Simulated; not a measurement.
# Co2B6Nb2, a composed functional: a self-consistent calculation at fixed positions

Program: an electronic-structure code (development build), plane waves with its own PAW datasets. The cell is a known structure type with other elements put in, then strained and with its atoms displaced. It was generated, and needn't be a real material.

## Input

Lengths are in Å, energies in eV and positions fractional. Keys for the starting density, mixing and convergence are left out.

```yaml
crystal:
  lattice:
    - [3.120419, -0.009122, -0.002734]
    - [1.58654, -8.965096, -0.005719]
    - [0.00268, -0.001478, -2.984111]
  atoms:
    - { symbol: Co, position: [0.201391, 0.590806, 0.732299] }
    - { symbol: Co, position: [0.803428, 0.410728, 0.250519] }
    - { symbol: B, position: [0.664268, 0.689846, 0.736726] }
    - { symbol: B, position: [0.336175, 0.308636, 0.262127] }
    - { symbol: Nb, position: [0.941967, 0.139249, 0.751301] }
    - { symbol: Nb, position: [0.072637, 0.858951, 0.247293] }
    - { symbol: B, position: [0.313451, 0.348466, 0.75902] }
    - { symbol: B, position: [0.677001, 0.649122, 0.247609] }
    - { symbol: B, position: [0.510848, 0.948799, 0.740619] }
    - { symbol: B, position: [0.478883, 0.053036, 0.241921] }
kpoints:
  mp_grid: { grid: [6, 2, 6], shift: [0.5, 0.5, 0.5] }
magnetization:
  spin_polarized: false
scf:
  occupations: { method: cold, width: 0.0331 }
  lower_state_search: "off"
hamiltonian:
  pseudopotentials: { kind: paw }
  xc: { exchange: r2scan, correlation: pbe }
basis:
  ecutwfc: 500
```

## Result

- Free energy: -20329.5786 eV per cell, -2032.9579 eV per atom (its zero depends on the PAW datasets)
- Energy extrapolated to zero smearing: -20329.5789 eV per cell
- Valence electrons: 78
- k-points at the start of the run: 36
- Spin: not polarised

Electrons near each atom are the smooth valence density's integral over a sphere (radii in Å: Co 1.39, B 1.15, Nb 1.40). The spheres may overlap, only waves up to 11 Å⁻¹ are summed, and the values aren't ionic charges.

| Atom | Electrons |
|---|---|
| Co 1 | 17.86 |
| Co 2 | 17.83 |
| B 3 | 4.23 |
| B 4 | 4.19 |
| Nb 5 | 11.91 |
| Nb 6 | 11.87 |
| B 7 | 3.75 |
| B 8 | 3.76 |
| B 9 | 3.59 |
| B 10 | 3.59 |

Long-wave Fourier components of the smooth valence density, as its integral over the cell times exp(-iG·r), in electrons:

| h k l | d, Å | Re | Im |
|---|---|---|---|
| 0 1 0 | 8.960 | -12.4 | 0.16 |
| 0 2 0 | 4.480 | 7.87 | -0.25 |
| 1 1 0 | 3.077 | 12.5 | -0.79 |
| 1 0 0 | 3.071 | 15.2 | -0.87 |
| 0 3 0 | 2.987 | -1.61 | -0.18 |
| 0 0 1 | 2.984 | -1.43 | -0.08 |
| 0 1 1 | 2.832 | -3.22 | -0.59 |
| 0 1 -1 | 2.830 | 5.82 | -0.98 |
| 1 2 0 | 2.772 | -12.0 | 0.43 |
| 1 -1 0 | 2.759 | -12.6 | -0.03 |
| 0 2 1 | 2.485 | 28.7 | 1.03 |
| 0 2 -1 | 2.482 | -29.6 | 1.25 |
| 1 3 0 | 2.360 | 12.8 | -0.56 |
| 1 -2 0 | 2.347 | 13.1 | 0.12 |

This state isn't known to be the ground state.
